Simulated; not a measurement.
# Ni4Si2O8, PBE: a self-consistent calculation at fixed positions

Program: an electronic-structure code (development build), plane waves with its own PAW datasets. The cell matches entry 9005819 of the Crystallography Open Database, at 1.007 times its volume per atom.

## Input

Lengths are in Å, energies in eV and positions fractional. Keys for the starting density, mixing and convergence are left out.

```yaml
crystal:
  lattice:
    - [0.0, 4.04653091, 4.04653091]
    - [4.04653091, 0.0, 4.04653091]
    - [4.04653091, 4.04653091, 0.0]
  atoms:
    - { symbol: Ni, position: [0.625, 0.625, 0.625], spin: 2.0 }
    - { symbol: Ni, position: [0.125, 0.625, 0.625], spin: 2.0 }
    - { symbol: Ni, position: [0.625, 0.625, 0.125], spin: 2.0 }
    - { symbol: Ni, position: [0.625, 0.125, 0.625], spin: 2.0 }
    - { symbol: Si, position: [0.0, 0.0, 0.0] }
    - { symbol: Si, position: [0.25, 0.25, 0.25] }
    - { symbol: O, position: [0.3687, 0.3687, 0.3687] }
    - { symbol: O, position: [0.3561, 0.8813, 0.8813] }
    - { symbol: O, position: [0.3687, 0.3687, 0.8939] }
    - { symbol: O, position: [0.8813, 0.3561, 0.8813] }
    - { symbol: O, position: [0.8939, 0.3687, 0.3687] }
    - { symbol: O, position: [0.8813, 0.8813, 0.8813] }
    - { symbol: O, position: [0.3687, 0.8939, 0.3687] }
    - { symbol: O, position: [0.8813, 0.8813, 0.3561] }
kpoints:
  mp_grid: { grid: [4, 4, 4], shift: [0.0, 0.0, 0.0] }
magnetization:
  spin_polarized: true
scf:
  occupations: { method: cold, width: 0.0967 }
hamiltonian:
  pseudopotentials: { kind: paw }
  xc: pbe
basis:
  ecutwfc: 420
```

## Result

- Free energy: -29171.1630 eV per cell, -2083.6545 eV per atom (its zero depends on the PAW datasets)
- Energy extrapolated to zero smearing: -29171.1630 eV per cell
- Valence electrons: 128
- k-points at the start of the run: 8
- Spin: collinear
- Total spin moment of the cell: about 8.0 μB

Electrons near each atom are the smooth valence density's integral over a sphere (radii in Å: Ni 1.38, Si 1.40, O 0.95). The spheres may overlap, only waves up to 11 Å⁻¹ are summed, and the values aren't ionic charges. The spin moments are the program's own, from other spheres that don't overlap.

| Atom | Electrons | Spin moment, μB |
|---|---|---|
| Ni 1 | 17.61 | 1.57 |
| Ni 2 | 17.61 | 1.57 |
| Ni 3 | 17.61 | 1.57 |
| Ni 4 | 17.61 | 1.57 |
| Si 5 | 6.57 | 0.01 |
| Si 6 | 6.57 | 0.01 |
| O 7 | 5.84 | 0.16 |
| O 8 | 5.84 | 0.16 |
| O 9 | 5.84 | 0.16 |
| O 10 | 5.84 | 0.16 |
| O 11 | 5.84 | 0.16 |
| O 12 | 5.84 | 0.16 |
| O 13 | 5.84 | 0.16 |
| O 14 | 5.84 | 0.16 |

Long-wave Fourier components of the smooth valence density, as its integral over the cell times exp(-iG·r), in electrons:

| h k l | d, Å | Re | Im |
|---|---|---|---|
| 0 0 1 | 4.673 | -18.2 | 18.2 |
| 0 1 0 | 4.673 | -18.2 | 18.2 |
| 1 0 0 | 4.673 | -18.2 | 18.2 |
| 1 1 1 | 4.673 | -18.2 | -18.2 |
| 0 1 -1 | 2.861 | 1.73 | 0.00 |
| 1 0 -1 | 2.861 | 1.73 | 0.00 |
| 1 1 2 | 2.861 | 1.73 | 0.00 |
| 1 2 1 | 2.861 | 1.73 | 0.00 |
| 1 -1 0 | 2.861 | 1.73 | 0.00 |
| 2 1 1 | 2.861 | 1.73 | 0.00 |
| 0 1 2 | 2.440 | 18.0 | 18.0 |
| 0 2 1 | 2.440 | 18.0 | 18.0 |
| 1 0 2 | 2.440 | 18.0 | 18.0 |
| 1 1 -1 | 2.440 | 18.0 | -18.0 |

This state isn't known to be the ground state.
